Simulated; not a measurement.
# Lu2P2O8, PBE: a self-consistent calculation at fixed positions

Program: an electronic-structure code (development build), plane waves with its own PAW datasets. The cell matches entry 9013512 of the Crystallography Open Database, at 1.022 times its volume per atom.

## Input

Lengths are in Å, energies in eV and positions fractional. Keys for the starting density, mixing and convergence are left out.

```yaml
crystal:
  lattice:
    - [-3.428709, 3.428709, 3.00965]
    - [3.428709, -3.428709, 3.00965]
    - [3.428709, 3.428709, -3.00965]
  atoms:
    - { symbol: Lu, position: [0.875, 0.125, 0.75] }
    - { symbol: Lu, position: [0.125, 0.875, 0.25] }
    - { symbol: P, position: [0.625, 0.375, 0.25] }
    - { symbol: P, position: [0.375, 0.625, 0.75] }
    - { symbol: O, position: [0.6478, 0.2193, 0.4285] }
    - { symbol: O, position: [0.2193, 0.2908, 0.5715] }
    - { symbol: O, position: [0.2908, 0.2193, 0.0715] }
    - { symbol: O, position: [0.2193, 0.6478, 0.9285] }
    - { symbol: O, position: [0.3522, 0.7807, 0.5715] }
    - { symbol: O, position: [0.7807, 0.3522, 0.0715] }
    - { symbol: O, position: [0.7092, 0.7807, 0.9285] }
    - { symbol: O, position: [0.7807, 0.7092, 0.4285] }
kpoints:
  mp_grid: { grid: [4, 4, 4], shift: [0.0, 0.0, 0.0] }
magnetization:
  spin_polarized: false
scf:
  occupations: { method: fermi_dirac, width: 0.0821 }
  lower_state_search: "off"
hamiltonian:
  pseudopotentials: { kind: paw }
  xc: pbe
basis:
  ecutwfc: 420
```

## Result

- Free energy: -35531.3652 eV per cell, -2960.9471 eV per atom (its zero depends on the PAW datasets)
- Energy extrapolated to zero smearing: -35531.3652 eV per cell
- Valence electrons: 108
- k-points at the start of the run: 13
- Spin: not polarised

Electrons near each atom are the smooth valence density's integral over a sphere (radii in Å: Lu 1.40, P 1.39, O 0.95). The spheres may overlap, only waves up to 11 Å⁻¹ are summed, and the values aren't ionic charges.

| Atom | Electrons |
|---|---|
| Lu 1 | 22.88 |
| Lu 2 | 22.88 |
| P 3 | 9.76 |
| P 4 | 9.76 |
| O 5 | 5.93 |
| O 6 | 5.93 |
| O 7 | 5.93 |
| O 8 | 5.93 |
| O 9 | 5.93 |
| O 10 | 5.93 |
| O 11 | 5.93 |
| O 12 | 5.93 |

Long-wave Fourier components of the smooth valence density, as its integral over the cell times exp(-iG·r), in electrons:

| h k l | d, Å | Re | Im |
|---|---|---|---|
| 0 1 0 | 4.524 | 19.9 | 0.00 |
| 0 1 -1 | 4.524 | -19.9 | 0.00 |
| 1 0 0 | 4.524 | 19.9 | 0.00 |
| 1 0 -1 | 4.524 | 19.9 | 0.00 |
| 1 -1 1 | 3.429 | -47.9 | 0.00 |
| 1 -1 -1 | 3.429 | 47.9 | 0.00 |
| 0 1 1 | 2.732 | 12.0 | 0.00 |
| 0 1 -2 | 2.732 | -12.0 | 0.00 |
| 1 0 1 | 2.732 | -12.0 | 0.00 |
| 1 0 -2 | 2.732 | -12.0 | 0.00 |
| 2 -1 0 | 2.732 | -12.0 | 0.00 |
| 1 -2 0 | 2.732 | -12.0 | 0.00 |
| 1 -2 1 | 2.732 | -12.0 | 0.00 |
| 2 -1 -1 | 2.732 | 12.0 | 0.00 |

This state isn't known to be the ground state.
